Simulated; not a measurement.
# Tm2Si4, LDA +U: a self-consistent calculation at fixed positions

Program: an electronic-structure code (development build), plane waves with its own PAW datasets. The cell is a known structure type with other elements put in, then strained and with its atoms displaced. It was generated, and needn't be a real material.

## Input

Lengths are in Å, energies in eV and positions fractional. Keys for the starting density, mixing and convergence are left out.

```yaml
crystal:
  lattice:
    - [-2.003907, 3.354265, 3.951132]
    - [4.009747, 0.008664, -0.006382]
    - [2.018098, 3.35054, -3.940567]
  atoms:
    - { symbol: Tm, position: [0.811779, 0.518049, 0.695498] }
    - { symbol: Tm, position: [0.181593, 0.462632, 0.250064] }
    - { symbol: Si, position: [0.204314, 0.102487, 0.923916] }
    - { symbol: Si, position: [0.588337, 0.188369, 0.305043] }
    - { symbol: Si, position: [0.779618, 0.862064, 0.113925] }
    - { symbol: Si, position: [0.410774, 0.809794, 0.728678] }
kpoints:
  mp_grid: { grid: [4, 5, 4], shift: [0.0, 0.0, 0.5] }
magnetization:
  spin_polarized: false
scf:
  occupations: { method: methfessel_paxton, width: 0.0335 }
hamiltonian:
  pseudopotentials: { kind: paw }
  xc: lda
  hubbard:
    projectors: all-electron-ortho-atomic
    sites: [{ species: Tm, l: f, u: 4.71, j: 0.47 }]
basis:
  ecutwfc: 420
```

## Result

- Free energy: -27796.8885 eV per cell, -4632.8147 eV per atom (its zero depends on the PAW datasets)
- Energy extrapolated to zero smearing: -27796.8880 eV per cell
- Valence electrons: 62
- k-points at the start of the run: 40
- Spin: not polarised

Electrons near each atom are the smooth valence density's integral over a sphere (radii in Å: Tm 1.40, Si 1.40). The spheres may overlap, only waves up to 11 Å⁻¹ are summed, and the values aren't ionic charges.

| Atom | Electrons |
|---|---|
| Tm 1 | 21.17 |
| Tm 2 | 21.26 |
| Si 3 | 3.53 |
| Si 4 | 3.50 |
| Si 5 | 3.52 |
| Si 6 | 3.43 |

Eigenvalues of the Hubbard occupation matrices (for one spin):

- Tm 1 4f: 0.50 0.97 0.98 0.98 0.98 0.99 0.99
- Tm 2 4f: 0.53 0.97 0.97 0.98 0.98 0.99 0.99

Long-wave Fourier components of the smooth valence density, as its integral over the cell times exp(-iG·r), in electrons:

| h k l | d, Å | Re | Im |
|---|---|---|---|
| 1 0 0 | 5.116 | 12.6 | 0.38 |
| 0 0 1 | 5.100 | -3.61 | -1.56 |
| 1 0 -1 | 3.943 | 27.5 | -4.93 |
| 1 -1 -1 | 3.579 | -27.5 | 7.08 |
| 0 1 0 | 3.570 | -30.5 | -1.82 |
| 0 1 1 | 3.448 | -0.07 | 0.29 |
| 1 -1 0 | 3.435 | -7.87 | 0.17 |
| 1 0 1 | 3.352 | -27.9 | -6.67 |
| 1 -1 -2 | 2.597 | 14.9 | -5.81 |
| 2 -1 -1 | 2.595 | -22.1 | 3.80 |
| 1 1 0 | 2.594 | -16.1 | -1.38 |
| 0 1 -1 | 2.584 | 11.0 | -0.89 |
| 2 0 0 | 2.558 | -20.1 | -0.93 |
| 0 0 2 | 2.550 | -25.9 | -8.90 |

This state isn't known to be the ground state.
